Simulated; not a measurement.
# B4Cd2Mo, r2SCAN: a self-consistent calculation at fixed positions

Program: an electronic-structure code (development build), plane waves with its own PAW datasets. The cell is a known structure type with other elements put in, at an estimated volume. It was generated, and needn't be a real material.

## Input

Lengths are in Å, energies in eV and positions fractional. Keys for the starting density, mixing and convergence are left out.

```yaml
crystal:
  lattice:
    - [0.0, 0.0, 3.36732463]
    - [3.52982248, 0.0, 0.0]
    - [1.76491124, 7.16572052, -1.68366181]
  atoms:
    - { symbol: B, position: [0.944, 0.556, 0.888] }
    - { symbol: B, position: [0.056, 0.444, 0.112] }
    - { symbol: B, position: [0.375, 0.625, 0.75] }
    - { symbol: B, position: [0.625, 0.375, 0.25] }
    - { symbol: Cd, position: [0.18, 0.82, 0.36] }
    - { symbol: Cd, position: [0.82, 0.18, 0.64] }
    - { symbol: Mo, position: [0.5, 0.0, 0.0] }
kpoints:
  mp_grid: { grid: [6, 5, 3], shift: [0.5, 0.0, 0.0] }
magnetization:
  spin_polarized: false
scf:
  occupations: { method: fermi_dirac }
  lower_state_search: "off"
hamiltonian:
  pseudopotentials: { kind: paw }
  xc: r2scan
basis:
  ecutwfc: 500
```

## Result

- Free energy: -22126.5524 eV per cell, -3160.9361 eV per atom (its zero depends on the PAW datasets)
- Energy extrapolated to zero smearing: -22126.5084 eV per cell
- Valence electrons: 66
- k-points at the start of the run: 45
- Spin: not polarised

Electrons near each atom are the smooth valence density's integral over a sphere (radii in Å: B 1.15, Cd 1.40, Mo 1.40). The spheres may overlap, only waves up to 11 Å⁻¹ are summed, and the values aren't ionic charges.

| Atom | Electrons |
|---|---|
| B 1 | 3.15 |
| B 2 | 3.15 |
| B 3 | 2.74 |
| B 4 | 2.74 |
| Cd 5 | 18.84 |
| Cd 6 | 18.84 |
| Mo 7 | 12.57 |

Long-wave Fourier components of the smooth valence density, as its integral over the cell times exp(-iG·r), in electrons:

| h k l | d, Å | Re | Im |
|---|---|---|---|
| 0 0 1 | 7.166 | -7.10 | 0.00 |
| 0 0 2 | 3.583 | 0.53 | 0.00 |
| 0 1 0 | 3.427 | 15.7 | 0.00 |
| 0 1 1 | 3.427 | 15.7 | 0.00 |
| 1 0 -1 | 3.278 | 4.46 | 0.00 |
| 1 0 0 | 3.278 | 4.46 | 0.00 |
| 0 1 2 | 2.839 | -17.3 | 0.00 |
| 0 1 -1 | 2.839 | -17.3 | 0.00 |
| 1 0 1 | 2.752 | -28.5 | 0.00 |
| 1 0 -2 | 2.752 | -28.5 | 0.00 |
| 1 1 0 | 2.437 | 16.8 | 0.00 |
| 1 -1 -1 | 2.437 | 16.8 | 0.00 |
| 0 0 3 | 2.389 | 24.5 | 0.00 |
| 1 1 -1 | 2.307 | -20.7 | 0.00 |

This state isn't known to be the ground state.
